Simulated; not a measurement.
# PrBiSn3, r2SCAN: a self-consistent calculation at fixed positions

Program: an electronic-structure code (development build), plane waves with its own PAW datasets. The cell is a known structure type with other elements put in, then strained and with its atoms displaced. It was generated, and needn't be a real material.

## Input

Lengths are in Å, energies in eV and positions fractional. Keys for the starting density, mixing and convergence are left out.

```yaml
crystal:
  lattice:
    - [-0.001371, 4.790942, -0.060014]
    - [4.875423, -0.001371, 0.096263]
    - [2.317086, 2.469561, -6.1351]
  atoms:
    - { symbol: Pr, position: [0.150353, 0.146686, 0.697166] }
    - { symbol: Bi, position: [0.528368, 0.524441, 0.964224] }
    - { symbol: Sn, position: [0.90056, 0.406868, 0.204934] }
    - { symbol: Sn, position: [0.392673, 0.905065, 0.201863] }
    - { symbol: Sn, position: [0.746956, 0.747262, 0.512449] }
kpoints:
  mp_grid: { grid: [4, 4, 3], shift: [0.5, 0.0, 0.0] }
magnetization:
  spin_polarized: false
scf:
  occupations: { method: gaussian, width: 0.0195 }
  lower_state_search: standard
hamiltonian:
  pseudopotentials: { kind: paw }
  xc: r2scan
basis:
  ecutwfc: 500
```

## Result

- Free energy: -37472.8179 eV per cell, -7494.5636 eV per atom (its zero depends on the PAW datasets)
- Energy extrapolated to zero smearing: -37472.8145 eV per cell
- Valence electrons: 70
- k-points at the start of the run: 24
- Spin: not polarised

Electrons near each atom are the smooth valence density's integral over a sphere (radii in Å: Pr 1.40, Bi 1.40, Sn 1.40). The spheres may overlap, only waves up to 11 Å⁻¹ are summed, and the values aren't ionic charges.

| Atom | Electrons |
|---|---|
| Pr 1 | 10.33 |
| Bi 2 | 13.09 |
| Sn 3 | 12.32 |
| Sn 4 | 12.30 |
| Sn 5 | 12.33 |

Long-wave Fourier components of the smooth valence density, as its integral over the cell times exp(-iG·r), in electrons:

| h k l | d, Å | Re | Im |
|---|---|---|---|
| 0 0 1 | 6.148 | 3.85 | -9.60 |
| 0 1 0 | 4.592 | -6.00 | 5.77 |
| 1 0 1 | 4.501 | -7.13 | -4.88 |
| 0 1 1 | 4.470 | -6.68 | -4.19 |
| 1 0 0 | 4.426 | -5.66 | 5.38 |
| 1 1 1 | 3.416 | 6.43 | -0.40 |
| 1 -1 0 | 3.416 | 6.49 | -1.42 |
| 0 1 -1 | 3.199 | -12.7 | -7.31 |
| 1 0 2 | 3.153 | -13.3 | 8.08 |
| 0 1 2 | 3.078 | -11.8 | 7.19 |
| 1 0 -1 | 3.077 | -11.9 | -6.71 |
| 0 0 2 | 3.074 | -2.83 | -10.6 |
| 1 -1 1 | 3.045 | -7.75 | 23.1 |
| 1 1 0 | 2.999 | -7.54 | -23.6 |

This state isn't known to be the ground state.
